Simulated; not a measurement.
# Sb4Th2, PBE: a self-consistent calculation at fixed positions

Program: an electronic-structure code (development build), plane waves with its own PAW datasets. The cell is a known structure type with other elements put in, at an estimated volume. It was generated, and needn't be a real material.

## Input

Lengths are in Å, energies in eV and positions fractional. Keys for the starting density, mixing and convergence are left out.

```yaml
crystal:
  lattice:
    - [4.405862, 0.0, 0.0]
    - [0.0, 4.405862, 0.0]
    - [0.0, 0.0, 9.246272]
  atoms:
    - { symbol: Sb, position: [0.0, 0.0, 0.0] }
    - { symbol: Sb, position: [0.5, 0.5, 0.0] }
    - { symbol: Sb, position: [0.5, 0.0, 0.64] }
    - { symbol: Sb, position: [0.0, 0.5, 0.36] }
    - { symbol: Th, position: [0.5, 0.0, 0.28] }
    - { symbol: Th, position: [0.0, 0.5, 0.72] }
kpoints:
  mp_grid: { grid: [4, 4, 2], shift: [0.5, 0.5, 0.5] }
magnetization:
  spin_polarized: false
scf:
  occupations: { method: cold, width: 0.0382 }
  lower_state_search: "off"
hamiltonian:
  pseudopotentials: { kind: paw }
  xc: pbe
basis:
  ecutwfc: 420
```

## Result

- Free energy: -52409.8041 eV per cell, -8734.9673 eV per atom (its zero depends on the PAW datasets)
- Energy extrapolated to zero smearing: -52409.8020 eV per cell
- Valence electrons: 84
- k-points at the start of the run: 3
- Spin: not polarised

Electrons near each atom are the smooth valence density's integral over a sphere (radii in Å: Sb 1.40, Th 1.40). The spheres may overlap, only waves up to 11 Å⁻¹ are summed, and the values aren't ionic charges.

| Atom | Electrons |
|---|---|
| Sb 1 | 13.11 |
| Sb 2 | 13.11 |
| Sb 3 | 13.24 |
| Sb 4 | 13.24 |
| Th 5 | 8.51 |
| Th 6 | 8.51 |

Long-wave Fourier components of the smooth valence density, as its integral over the cell times exp(-iG·r), in electrons:

| h k l | d, Å | Re | Im |
|---|---|---|---|
| 0 0 1 | 9.246 | 6.17 | 0.00 |
| 0 0 2 | 4.623 | 5.66 | 0.00 |
| 0 1 1 | 3.977 | 0.00 | 5.05 |
| 0 1 -1 | 3.977 | 0.00 | -5.05 |
| 1 0 1 | 3.977 | 0.00 | -5.05 |
| 1 0 -1 | 3.977 | 0.00 | 5.05 |
| 0 1 2 | 3.189 | 0.00 | -15.3 |
| 0 1 -2 | 3.189 | 0.00 | 15.3 |
| 1 0 2 | 3.189 | 0.00 | 15.3 |
| 1 0 -2 | 3.189 | 0.00 | -15.3 |
| 1 1 0 | 3.115 | -8.06 | 0.00 |
| 1 -1 0 | 3.115 | -8.06 | 0.00 |
| 0 0 3 | 3.082 | 38.2 | 0.00 |
| 1 1 1 | 2.952 | 30.0 | 0.00 |

This state isn't known to be the ground state.
